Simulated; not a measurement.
# Ag3Ca3As3, a composed functional: a self-consistent calculation at fixed positions

Program: an electronic-structure code (development build), plane waves with its own PAW datasets. The cell matches entry 7209305 of the Crystallography Open Database, at 1.042 times its volume per atom.

## Input

Lengths are in Å, energies in eV and positions fractional. Keys for the starting density, mixing and convergence are left out.

```yaml
crystal:
  lattice:
    - [7.304186, 0.0, 0.0]
    - [-3.652093, 6.325614, 0.0]
    - [0.0, 0.0, 4.329383]
  atoms:
    - { symbol: Ag, position: [0.2492, 0.0, 0.0] }
    - { symbol: Ag, position: [0.7508, 0.7508, 0.0] }
    - { symbol: Ag, position: [0.0, 0.2492, 0.0] }
    - { symbol: Ca, position: [0.5854, 0.0, 0.5] }
    - { symbol: Ca, position: [0.4146, 0.4146, 0.5] }
    - { symbol: Ca, position: [0.0, 0.5854, 0.5] }
    - { symbol: As, position: [0.3333, 0.6667, 0.0] }
    - { symbol: As, position: [0.6667, 0.3333, 0.0] }
    - { symbol: As, position: [0.0, 0.0, 0.5] }
kpoints:
  mp_grid: { grid: [2, 2, 3], shift: [0, 0, 0] }
magnetization:
  spin_polarized: false
scf:
  occupations: { method: fermi_dirac, width: 0.0172 }
hamiltonian:
  pseudopotentials: { kind: paw }
  xc: { exchange: pbe, correlation: pbe, exx: { coeff: 0.271 } }
basis:
  ecutwfc: 420
```

## Result

The hybrid ran on the mesh above. Its free energy and density were then corrected to a 3×3×4 mesh, by adding the change that a PBE run showed between the two meshes.

- Free energy: -42813.9243 eV per cell, -4757.1027 eV per atom (its zero depends on the PAW datasets)
- Valence electrons: 132
- k-points at the start of the run: 6
- Spin: not polarised

Electrons near each atom are the smooth valence density's integral over a sphere (radii in Å: Ag 1.40, Ca 1.40, As 1.40). The spheres may overlap, only waves up to 11 Å⁻¹ are summed, and the values aren't ionic charges.

| Atom | Electrons |
|---|---|
| Ag 1 | 18.05 |
| Ag 2 | 18.06 |
| Ag 3 | 18.05 |
| Ca 4 | 8.40 |
| Ca 5 | 8.40 |
| Ca 6 | 8.40 |
| As 7 | 14.12 |
| As 8 | 14.12 |
| As 9 | 14.07 |

Long-wave Fourier components of the smooth valence density, as its integral over the cell times exp(-iG·r), in electrons:

| h k l | d, Å | Re | Im |
|---|---|---|---|
| 1 0 0 | 6.326 | 11.3 | 0.00 |
| 0 1 0 | 6.326 | 11.3 | 0.00 |
| 1 -1 0 | 6.326 | 11.3 | 0.00 |
| 0 0 1 | 4.329 | 37.2 | 0.00 |
| 1 1 0 | 3.652 | 11.9 | -16.2 |
| 1 -2 0 | 3.652 | 11.9 | -16.2 |
| 2 -1 0 | 3.652 | 11.9 | 16.2 |
| 0 1 1 | 3.573 | -3.61 | 0.00 |
| 0 1 -1 | 3.573 | -3.61 | 0.00 |
| 1 0 1 | 3.573 | -3.61 | 0.00 |
| 1 0 -1 | 3.573 | -3.61 | 0.00 |
| 1 -1 1 | 3.573 | -3.62 | 0.00 |
| 1 -1 -1 | 3.573 | -3.62 | 0.00 |
| 2 0 0 | 3.163 | -1.89 | 0.00 |

This state isn't known to be the ground state.
